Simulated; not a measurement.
# S5In2Zn2, HSE06: a self-consistent calculation at fixed positions

Program: an electronic-structure code (development build), plane waves with its own PAW datasets. The cell matches entry 1539815 of the Crystallography Open Database, at 1.008 times its volume per atom.

## Input

Lengths are in Å, energies in eV and positions fractional. Keys for the starting density, mixing and convergence are left out.

```yaml
crystal:
  lattice:
    - [3.860245, 0.0, 0.0]
    - [-1.930123, 3.343073, 0.0]
    - [-1.930123, 1.114358, 15.464373]
  atoms:
    - { symbol: S, position: [0.607, 0.393, 0.821] }
    - { symbol: S, position: [0.469, 0.531, 0.407] }
    - { symbol: S, position: [0.744, 0.256, 0.232] }
    - { symbol: S, position: [0.005, 0.995, 0.015] }
    - { symbol: S, position: [0.868, 0.132, 0.604] }
    - { symbol: In, position: [0.106, 0.894, 0.318] }
    - { symbol: In, position: [0.921, 0.079, 0.763] }
    - { symbol: Zn, position: [0.691, 0.309, 0.073] }
    - { symbol: Zn, position: [0.521, 0.479, 0.563] }
kpoints:
  mp_grid: { grid: [3, 3, 1], shift: [0, 0, 0] }
magnetization:
  spin_polarized: false
scf:
  occupations: { method: fermi_dirac }
hamiltonian:
  pseudopotentials: { kind: paw }
  xc: hse06
basis:
  ecutwfc: 420
```

## Result

The hybrid ran on the mesh above. Its free energy and density were then corrected to a 5×5×2 mesh, by adding the change that a PBE run showed between the two meshes.

- Free energy: -22360.0302 eV per cell, -2484.4478 eV per atom (its zero depends on the PAW datasets)
- Valence electrons: 80
- k-points at the start of the run: 4
- Spin: not polarised

Electrons near each atom are the smooth valence density's integral over a sphere (radii in Å: S 1.32, In 1.40, Zn 1.40). The spheres may overlap, only waves up to 11 Å⁻¹ are summed, and the values aren't ionic charges.

| Atom | Electrons |
|---|---|
| S 1 | 5.45 |
| S 2 | 5.40 |
| S 3 | 5.39 |
| S 4 | 5.33 |
| S 5 | 5.50 |
| In 6 | 11.41 |
| In 7 | 11.65 |
| Zn 8 | 11.23 |
| Zn 9 | 11.43 |

Long-wave Fourier components of the smooth valence density, as its integral over the cell times exp(-iG·r), in electrons:

| h k l | d, Å | Re | Im |
|---|---|---|---|
| 0 0 1 | 15.464 | -4.92 | -0.46 |
| 0 0 2 | 7.732 | -4.13 | -4.37 |
| 0 0 3 | 5.155 | 6.81 | -6.03 |
| 0 0 4 | 3.866 | 5.11 | -32.7 |
| 1 0 0 | 3.334 | 1.24 | 15.0 |
| 1 -1 -1 | 3.334 | 1.24 | -15.0 |
| 0 1 0 | 3.334 | 1.24 | -15.0 |
| 0 1 1 | 3.309 | 11.8 | -8.53 |
| 1 0 -1 | 3.309 | 11.8 | 8.53 |
| 1 -1 0 | 3.309 | 11.8 | -8.53 |
| 1 -1 -2 | 3.212 | 0.45 | -8.18 |
| 0 1 -1 | 3.212 | 0.45 | -8.18 |
| 1 0 1 | 3.212 | 0.45 | 8.18 |
| 0 1 2 | 3.145 | -27.0 | 6.17 |

This state isn't known to be the ground state.
